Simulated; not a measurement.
# EuTiO3, a composed functional: a self-consistent calculation at fixed positions

Program: an electronic-structure code (development build), plane waves with its own PAW datasets. The cell is a known structure type with other elements put in, at an estimated volume. It was generated, and needn't be a real material.

## Input

Lengths are in Å, energies in eV and positions fractional. Keys for the starting density, mixing and convergence are left out.

```yaml
crystal:
  lattice:
    - [3.985737, 0.0, 0.0]
    - [0.0, 3.985737, 0.0]
    - [0.0, 0.0, 3.985737]
  atoms:
    - { symbol: Eu, position: [0.0, 0.0, 0.0] }
    - { symbol: Ti, position: [0.5, 0.5, 0.5] }
    - { symbol: O, position: [0.0, 0.5, 0.5] }
    - { symbol: O, position: [0.5, 0.0, 0.5] }
    - { symbol: O, position: [0.5, 0.5, 0.0] }
kpoints:
  mp_grid: { grid: [3, 3, 3], shift: [0, 0, 0] }
magnetization:
  spin_polarized: false
scf:
  occupations: { method: fermi_dirac }
hamiltonian:
  pseudopotentials: { kind: paw }
  xc:
    exchange: hjs_pbesol
    correlation: pbesol
    exx: { coeff: 0.309, omega: 0.171 }
basis:
  ecutwfc: 420
```

## Result

The hybrid ran on the mesh above. Its free energy and density were then corrected to a 5×5×5 mesh, by adding the change that a PBEsol run showed between the two meshes.

- Free energy: -12871.8417 eV per cell, -2574.3683 eV per atom (its zero depends on the PAW datasets)
- Valence electrons: 47
- Spin: not polarised

Electrons near each atom are the smooth valence density's integral over a sphere (radii in Å: Eu 1.40, Ti 1.40, O 0.95). The spheres may overlap, only waves up to 11 Å⁻¹ are summed, and the values aren't ionic charges.

| Atom | Electrons |
|---|---|
| Eu 1 | 14.46 |
| Ti 2 | 11.79 |
| O 3 | 5.73 |
| O 4 | 5.73 |
| O 5 | 5.73 |

Long-wave Fourier components of the smooth valence density, as its integral over the cell times exp(-iG·r), in electrons:

| h k l | d, Å | Re | Im |
|---|---|---|---|
| 0 0 1 | 3.986 | -2.10 | 0.00 |
| 0 1 0 | 3.986 | -2.09 | 0.00 |
| 1 0 0 | 3.986 | -2.09 | 0.00 |
| 0 1 1 | 2.818 | 11.5 | 0.00 |
| 0 1 -1 | 2.818 | 11.5 | 0.00 |
| 1 0 1 | 2.818 | 11.5 | 0.00 |
| 1 0 -1 | 2.818 | 11.5 | 0.00 |
| 1 1 0 | 2.818 | 11.5 | 0.00 |
| 1 -1 0 | 2.818 | 11.5 | 0.00 |
| 1 1 1 | 2.301 | 12.5 | 0.00 |
| 1 1 -1 | 2.301 | 12.5 | 0.00 |
| 1 -1 1 | 2.301 | 12.5 | 0.00 |
| 1 -1 -1 | 2.301 | 12.5 | 0.00 |
| 0 0 2 | 1.993 | 19.6 | 0.00 |

A later search on this cell and these settings reached a lower state, so the state above isn't the ground state.
